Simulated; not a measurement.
# Ir8Th4, r2SCAN: a self-consistent calculation at fixed positions

Program: an electronic-structure code (development build), plane waves with its own PAW datasets. The cell is strained, with displaced atoms. It was generated, and needn't be a real material.

## Input

Lengths are in Å, energies in eV and positions fractional. Keys for the starting density, mixing and convergence are left out.

```yaml
crystal:
  lattice:
    - [-3.761441, 7.516524, 3.785916]
    - [3.773183, 0.017303, 3.763051]
    - [3.788655, 3.770953, 0.001831]
  atoms:
    - { symbol: Ir, position: [0.322447, 0.935176, 0.608037] }
    - { symbol: Ir, position: [0.803789, 0.438958, 0.664019] }
    - { symbol: Ir, position: [0.061847, 0.687808, 0.638018] }
    - { symbol: Ir, position: [0.568223, 0.196878, 0.623548] }
    - { symbol: Ir, position: [0.309994, 0.959618, 0.118364] }
    - { symbol: Ir, position: [0.797115, 0.444649, 0.144945] }
    - { symbol: Ir, position: [0.315056, 0.426667, 0.641959] }
    - { symbol: Ir, position: [0.815339, 0.956994, 0.619815] }
    - { symbol: Th, position: [0.005309, 0.011287, 0.979305] }
    - { symbol: Th, position: [0.489288, 0.485361, 0.022135] }
    - { symbol: Th, position: [0.125691, 0.370125, 0.257158] }
    - { symbol: Th, position: [0.638015, 0.881348, 0.250309] }
kpoints:
  mp_grid: { grid: [2, 4, 4], shift: [0.0, 0.0, 0.5] }
magnetization:
  spin_polarized: false
scf:
  occupations: { method: gaussian, width: 0.1103 }
  lower_state_search: "off"
hamiltonian:
  pseudopotentials: { kind: paw }
  xc: r2scan
basis:
  ecutwfc: 500
```

## Result

- Free energy: -148577.2551 eV per cell, -12381.4379 eV per atom (its zero depends on the PAW datasets)
- Energy extrapolated to zero smearing: -148577.2205 eV per cell
- Valence electrons: 184
- k-points at the start of the run: 16
- Spin: not polarised

Electrons near each atom are the smooth valence density's integral over a sphere (radii in Å: Ir 1.40, Th 1.40). The spheres may overlap, only waves up to 11 Å⁻¹ are summed, and the values aren't ionic charges.

| Atom | Electrons |
|---|---|
| Ir 1 | 16.33 |
| Ir 2 | 16.34 |
| Ir 3 | 16.27 |
| Ir 4 | 16.39 |
| Ir 5 | 16.34 |
| Ir 6 | 16.39 |
| Ir 7 | 16.36 |
| Ir 8 | 16.34 |
| Th 9 | 8.76 |
| Th 10 | 8.78 |
| Th 11 | 8.76 |
| Th 12 | 8.78 |

Long-wave Fourier components of the smooth valence density, as its integral over the cell times exp(-iG·r), in electrons:

| h k l | d, Å | Re | Im |
|---|---|---|---|
| 1 0 0 | 8.704 | -2.05 | 1.21 |
| 0 1 1 | 4.559 | -1.99 | -2.21 |
| 1 0 1 | 4.541 | 0.86 | 1.47 |
| 0 1 0 | 4.535 | 0.82 | -5.09 |
| 1 1 1 | 4.361 | -25.7 | -20.0 |
| 0 0 1 | 4.358 | -21.7 | 24.9 |
| 2 0 0 | 4.352 | -26.3 | 21.8 |
| 1 -1 0 | 4.335 | -20.0 | -25.9 |
| 1 -1 -1 | 3.778 | 2.94 | 0.04 |
| 1 1 0 | 3.768 | 1.23 | 0.83 |
| 2 0 1 | 3.760 | -3.55 | 1.70 |
| 1 0 -1 | 3.467 | 0.98 | -2.45 |
| 2 1 1 | 3.462 | 1.38 | 0.40 |
| 2 -1 0 | 3.446 | 1.21 | 0.62 |

This state isn't known to be the ground state.
